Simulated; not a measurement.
# Cu5Gd, PBE: a self-consistent calculation at fixed positions

Program: an electronic-structure code (development build), plane waves with its own PAW datasets. The cell is a slab in vacuum. It was generated, and needn't be a real material.

## Input

Lengths are in Å, energies in eV and positions fractional. Keys for the starting density, mixing and convergence are left out.

```yaml
crystal:
  lattice:
    - [4.960452, 0.0, 0.0]
    - [-2.47838, -4.299916, 0.0]
    - [0.0, 0.0, 14.768601]
  atoms:
    - { symbol: Cu, position: [0.683231, 0.354499, 0.065533] }
    - { symbol: Cu, position: [0.345133, 0.680104, 0.072449] }
    - { symbol: Gd, position: [0.980973, 0.972834, 0.069888] }
    - { symbol: Cu, position: [0.004201, 0.487454, 0.211747] }
    - { symbol: Cu, position: [0.50545, 0.496926, 0.206308] }
    - { symbol: Cu, position: [0.508312, 0.007521, 0.202499] }
kpoints:
  mp_grid: { grid: [4, 4, 1], shift: [0.0, 0.5, 0.0] }
magnetization:
  spin_polarized: false
scf:
  occupations: { method: fermi_dirac }
  lower_state_search: "off"
hamiltonian:
  pseudopotentials: { kind: paw }
  xc: pbe
basis:
  ecutwfc: 420
```

## Result

- Free energy: -42448.4124 eV per cell, -7074.7354 eV per atom (its zero depends on the PAW datasets)
- Energy extrapolated to zero smearing: -42447.9236 eV per cell
- Valence electrons: 113
- k-points at the start of the run: 8
- Spin: not polarised

Electrons near each atom are the smooth valence density's integral over a sphere (radii in Å: Cu 1.40, Gd 1.40). The spheres may overlap, only waves up to 11 Å⁻¹ are summed, and the values aren't ionic charges.

| Atom | Electrons |
|---|---|
| Cu 1 | 18.52 |
| Cu 2 | 18.57 |
| Gd 3 | 15.89 |
| Cu 4 | 18.54 |
| Cu 5 | 18.58 |
| Cu 6 | 18.61 |

Long-wave Fourier components of the smooth valence density, as its integral over the cell times exp(-iG·r), in electrons:

| h k l | d, Å | Re | Im |
|---|---|---|---|
| 0 0 1 | 14.769 | 64.9 | -77.4 |
| 0 0 2 | 7.384 | -12.7 | -67.9 |
| 0 0 3 | 4.923 | -24.5 | -11.7 |
| 0 1 0 | 4.300 | -20.5 | 1.75 |
| 1 0 0 | 4.298 | -19.3 | 4.03 |
| 1 -1 0 | 4.296 | -19.4 | -0.07 |
| 0 1 1 | 4.128 | -7.37 | 20.2 |
| 0 1 -1 | 4.128 | -7.36 | -14.6 |
| 1 0 1 | 4.127 | -6.42 | 19.8 |
| 1 0 -1 | 4.127 | -9.73 | -13.3 |
| 1 -1 1 | 4.125 | -6.10 | 15.9 |
| 1 -1 -1 | 4.125 | -8.18 | -17.8 |
| 0 1 2 | 3.716 | 13.9 | 13.3 |
| 0 1 -2 | 3.716 | 8.73 | -6.12 |

This state isn't known to be the ground state.
